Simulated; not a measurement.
# Pr2Cr2O8, LDA: a self-consistent calculation at fixed positions

Program: an electronic-structure code (development build), plane waves with its own PAW datasets. The cell is a known structure type with other elements put in, at an estimated volume. It was generated, and needn't be a real material.

## Input

Lengths are in Å, energies in eV and positions fractional. Keys for the starting density, mixing and convergence are left out.

```yaml
crystal:
  lattice:
    - [-3.635716, 3.635716, 3.195565]
    - [3.635716, -3.635716, 3.195565]
    - [3.635716, 3.635716, -3.195565]
  atoms:
    - { symbol: Pr, position: [0.0, 0.0, 0.0] }
    - { symbol: Pr, position: [0.75, 0.25, 0.5] }
    - { symbol: Cr, position: [0.5, 0.5, 0.0] }
    - { symbol: Cr, position: [0.25, 0.75, 0.5] }
    - { symbol: O, position: [0.514, 0.332, 0.182] }
    - { symbol: O, position: [0.082, 0.4, 0.318] }
    - { symbol: O, position: [0.15, 0.332, 0.818] }
    - { symbol: O, position: [0.082, 0.764, 0.682] }
    - { symbol: O, position: [0.236, 0.918, 0.318] }
    - { symbol: O, position: [0.668, 0.486, 0.818] }
    - { symbol: O, position: [0.6, 0.918, 0.682] }
    - { symbol: O, position: [0.668, 0.85, 0.182] }
kpoints:
  mp_grid: { grid: [4, 4, 4], shift: [0.5, 0.5, 0.5] }
magnetization:
  spin_polarized: false
scf:
  occupations: { method: fermi_dirac }
  lower_state_search: "off"
hamiltonian:
  pseudopotentials: { kind: paw }
  xc: lda
basis:
  ecutwfc: 420
```

## Result

- Free energy: -24602.6840 eV per cell, -2050.2237 eV per atom (its zero depends on the PAW datasets)
- Energy extrapolated to zero smearing: -24602.2399 eV per cell
- Valence electrons: 102
- k-points at the start of the run: 11
- Spin: not polarised

Electrons near each atom are the smooth valence density's integral over a sphere (radii in Å: Pr 1.40, Cr 1.40, O 0.95). The spheres may overlap, only waves up to 11 Å⁻¹ are summed, and the values aren't ionic charges.

| Atom | Electrons |
|---|---|
| Pr 1 | 10.42 |
| Pr 2 | 10.42 |
| Cr 3 | 16.06 |
| Cr 4 | 16.06 |
| O 5 | 5.68 |
| O 6 | 5.68 |
| O 7 | 5.68 |
| O 8 | 5.68 |
| O 9 | 5.68 |
| O 10 | 5.68 |
| O 11 | 5.68 |
| O 12 | 5.68 |

Long-wave Fourier components of the smooth valence density, as its integral over the cell times exp(-iG·r), in electrons:

| h k l | d, Å | Re | Im |
|---|---|---|---|
| 0 1 0 | 4.800 | -4.64 | 4.64 |
| 0 1 -1 | 4.800 | -4.64 | -4.64 |
| 1 0 0 | 4.800 | -4.64 | -4.64 |
| 1 0 -1 | 4.800 | -4.64 | 4.64 |
| 1 -1 1 | 3.636 | 41.3 | 0.00 |
| 1 -1 -1 | 3.636 | 41.3 | 0.00 |
| 0 1 1 | 2.898 | -10.7 | -10.7 |
| 0 1 -2 | 2.898 | -10.7 | 10.7 |
| 1 0 1 | 2.898 | -10.7 | 10.7 |
| 1 0 -2 | 2.898 | -10.7 | -10.7 |
| 1 -2 0 | 2.898 | -10.7 | 10.7 |
| 1 -2 1 | 2.898 | -10.7 | -10.7 |
| 2 -1 0 | 2.898 | -10.7 | 10.7 |
| 2 -1 -1 | 2.898 | -10.7 | -10.7 |

This state isn't known to be the ground state.
